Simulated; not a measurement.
# C6Sc2Al6, a composed functional: a self-consistent calculation at fixed positions

Program: an electronic-structure code (development build), plane waves with its own PAW datasets. The cell is a known structure type with other elements put in, at an estimated volume, with no exact symmetry. It was generated, and needn't be a real material.

## Input

Lengths are in Å, energies in eV and positions fractional. Keys for the starting density, mixing and convergence are left out.

```yaml
crystal:
  lattice:
    - [3.37635027, -0.04114587, 0.00339847]
    - [-1.72380851, 2.90438662, 0.01231594]
    - [0.01699134, 0.08091875, 16.9264418]
  atoms:
    - { symbol: C, position: [0.345135, 0.738162, 0.257017] }
    - { symbol: C, position: [0.613469, 0.293112, 0.751861] }
    - { symbol: C, position: [0.321165, 0.771581, 0.582486] }
    - { symbol: C, position: [0.660291, 0.411789, 0.085137] }
    - { symbol: C, position: [0.330962, 0.703314, 0.918014] }
    - { symbol: C, position: [0.721429, 0.389717, 0.425055] }
    - { symbol: Sc, position: [0.031946, 0.038687, 0.010798] }
    - { symbol: Sc, position: [0.975076, 0.930084, 0.514186] }
    - { symbol: Al, position: [0.412394, 0.663857, 0.134201] }
    - { symbol: Al, position: [0.646039, 0.375871, 0.631737] }
    - { symbol: Al, position: [0.310189, 0.60296, 0.365108] }
    - { symbol: Al, position: [0.680421, 0.468779, 0.866583] }
    - { symbol: Al, position: [0.335453, 0.713407, 0.746566] }
    - { symbol: Al, position: [0.70112, 0.255589, 0.233137] }
kpoints:
  mp_grid: { grid: [6, 6, 1], shift: [0.5, 0.5, 0.0] }
magnetization:
  spin_polarized: false
scf:
  occupations: { method: gaussian, width: 0.1169 }
  lower_state_search: "off"
hamiltonian:
  pseudopotentials: { kind: paw }
  xc: { exchange: r2scan, correlation: pbe }
basis:
  ecutwfc: 500
```

## Result

- Free energy: -9033.2339 eV per cell, -645.2310 eV per atom (its zero depends on the PAW datasets)
- Energy extrapolated to zero smearing: -9033.2274 eV per cell
- Valence electrons: 64
- k-points at the start of the run: 18
- Spin: not polarised

Electrons near each atom are the smooth valence density's integral over a sphere (radii in Å: C 1.06, Sc 1.40, Al 1.40). The spheres may overlap, only waves up to 11 Å⁻¹ are summed, and the values aren't ionic charges.

| Atom | Electrons |
|---|---|
| C 1 | 4.31 |
| C 2 | 4.25 |
| C 3 | 4.06 |
| C 4 | 4.04 |
| C 5 | 3.82 |
| C 6 | 3.79 |
| Sc 7 | 9.79 |
| Sc 8 | 10.16 |
| Al 9 | 3.18 |
| Al 10 | 2.88 |
| Al 11 | 2.70 |
| Al 12 | 2.73 |
| Al 13 | 3.17 |
| Al 14 | 3.46 |

Long-wave Fourier components of the smooth valence density, as its integral over the cell times exp(-iG·r), in electrons:

| h k l | d, Å | Re | Im |
|---|---|---|---|
| 0 0 1 | 16.926 | -0.02 | 0.30 |
| 0 0 2 | 8.463 | 14.5 | -3.50 |
| 0 0 3 | 5.642 | -0.68 | 0.62 |
| 0 0 4 | 4.231 | 13.4 | -4.62 |
| 0 0 5 | 3.385 | -0.40 | 0.63 |
| 1 -1 0 | 2.945 | 2.99 | -4.23 |
| 1 -1 -1 | 2.903 | 0.82 | 2.88 |
| 1 -1 1 | 2.900 | 3.49 | 2.27 |
| 0 1 0 | 2.883 | 5.06 | 3.45 |
| 1 0 0 | 2.882 | 3.48 | -0.46 |
| 0 1 1 | 2.847 | 0.23 | -2.74 |
| 1 0 1 | 2.845 | -0.81 | -2.75 |
| 1 0 -1 | 2.838 | -1.20 | -1.56 |
| 0 1 -1 | 2.838 | -1.57 | -4.98 |

This state isn't known to be the ground state.
